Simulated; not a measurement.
# Sr2Cu2F8, PBE +U: a self-consistent calculation at fixed positions

Program: an electronic-structure code (development build), plane waves with its own PAW datasets. The cell is a known structure type with other elements put in, at an estimated volume. It was generated, and needn't be a real material.

## Input

Lengths are in Å, energies in eV and positions fractional. Keys for the starting density, mixing and convergence are left out.

```yaml
crystal:
  lattice:
    - [4.114252, 0.0, 0.0]
    - [2.057126, -7.167866, 0.0]
    - [0.0, 0.0, -5.745174]
  atoms:
    - { symbol: Sr, position: [0.14581, 0.70838, 0.24417] }
    - { symbol: Sr, position: [0.85419, 0.29162, 0.74417] }
    - { symbol: Cu, position: [0.41216, 0.17568, 0.2805], spin: 1.0 }
    - { symbol: Cu, position: [0.58784, 0.82432, 0.7805], spin: 1.0 }
    - { symbol: F, position: [0.302, 0.396, 0.4826] }
    - { symbol: F, position: [0.698, 0.604, 0.9826] }
    - { symbol: F, position: [0.3329, 0.3342, 0.0107] }
    - { symbol: F, position: [0.6671, 0.6658, 0.5107] }
    - { symbol: F, position: [0.5243, 0.9514, 0.0939] }
    - { symbol: F, position: [0.4757, 0.0486, 0.5939] }
    - { symbol: F, position: [0.9202, 0.1596, 0.2853] }
    - { symbol: F, position: [0.0798, 0.8404, 0.7853] }
kpoints:
  mp_grid: { grid: [5, 3, 3], shift: [0.5, 0.5, 0.5] }
magnetization:
  spin_polarized: true
scf:
  occupations: { method: fermi_dirac }
hamiltonian:
  pseudopotentials: { kind: paw }
  xc: pbe
  hubbard:
    sites: [{ species: Cu, l: d, u_eff: 1.33 }]
    projectors: all-electron-ortho-atomic
basis:
  ecutwfc: 420
```

## Result

- Free energy: -26814.8603 eV per cell, -2234.5717 eV per atom (its zero depends on the PAW datasets)
- Energy extrapolated to zero smearing: -26814.8101 eV per cell
- Valence electrons: 114
- k-points at the start of the run: 16
- Spin: collinear
- Total spin moment of the cell: about 2.0 μB

Electrons near each atom are the smooth valence density's integral over a sphere (radii in Å: Sr 1.40, Cu 1.40, F 0.96). The spheres may overlap, only waves up to 11 Å⁻¹ are summed, and the values aren't ionic charges. The spin moments are the program's own, from other spheres that don't overlap.

| Atom | Electrons | Spin moment, μB |
|---|---|---|
| Sr 1 | 7.90 | 0.00 |
| Sr 2 | 7.90 | 0.00 |
| Cu 3 | 18.99 | 0.72 |
| Cu 4 | 18.99 | 0.72 |
| F 5 | 6.71 | 0.06 |
| F 6 | 6.71 | 0.06 |
| F 7 | 6.72 | 0.05 |
| F 8 | 6.72 | 0.05 |
| F 9 | 6.72 | 0.09 |
| F 10 | 6.72 | 0.09 |
| F 11 | 6.70 | 0.07 |
| F 12 | 6.70 | 0.07 |

Long-wave Fourier components of the smooth valence density, as the integral over the cell of the density times exp(-iG·r), in electrons:

| h k l | d, Å | Re | Im |
|---|---|---|---|
| 0 1 0 | 7.168 | 14.3 | 0.00 |
| 0 1 1 | 4.483 | -26.0 | 8.33 |
| 0 1 -1 | 4.483 | 26.0 | 8.33 |
| 1 0 0 | 3.955 | -31.2 | 0.00 |
| 1 1 0 | 3.955 | -31.2 | 0.00 |
| 0 2 0 | 3.584 | -26.0 | 0.00 |
| 1 0 1 | 3.257 | -18.8 | 3.76 |
| 1 0 -1 | 3.257 | 18.8 | 3.76 |
| 1 1 1 | 3.257 | 18.8 | -3.76 |
| 1 1 -1 | 3.257 | -18.8 | -3.76 |
| 1 2 0 | 3.118 | 4.85 | 0.00 |
| 1 -1 0 | 3.118 | 4.85 | 0.00 |
| 0 2 1 | 3.041 | -32.1 | 10.8 |
| 0 2 -1 | 3.041 | 32.1 | 10.8 |

This state isn't known to be the ground state.
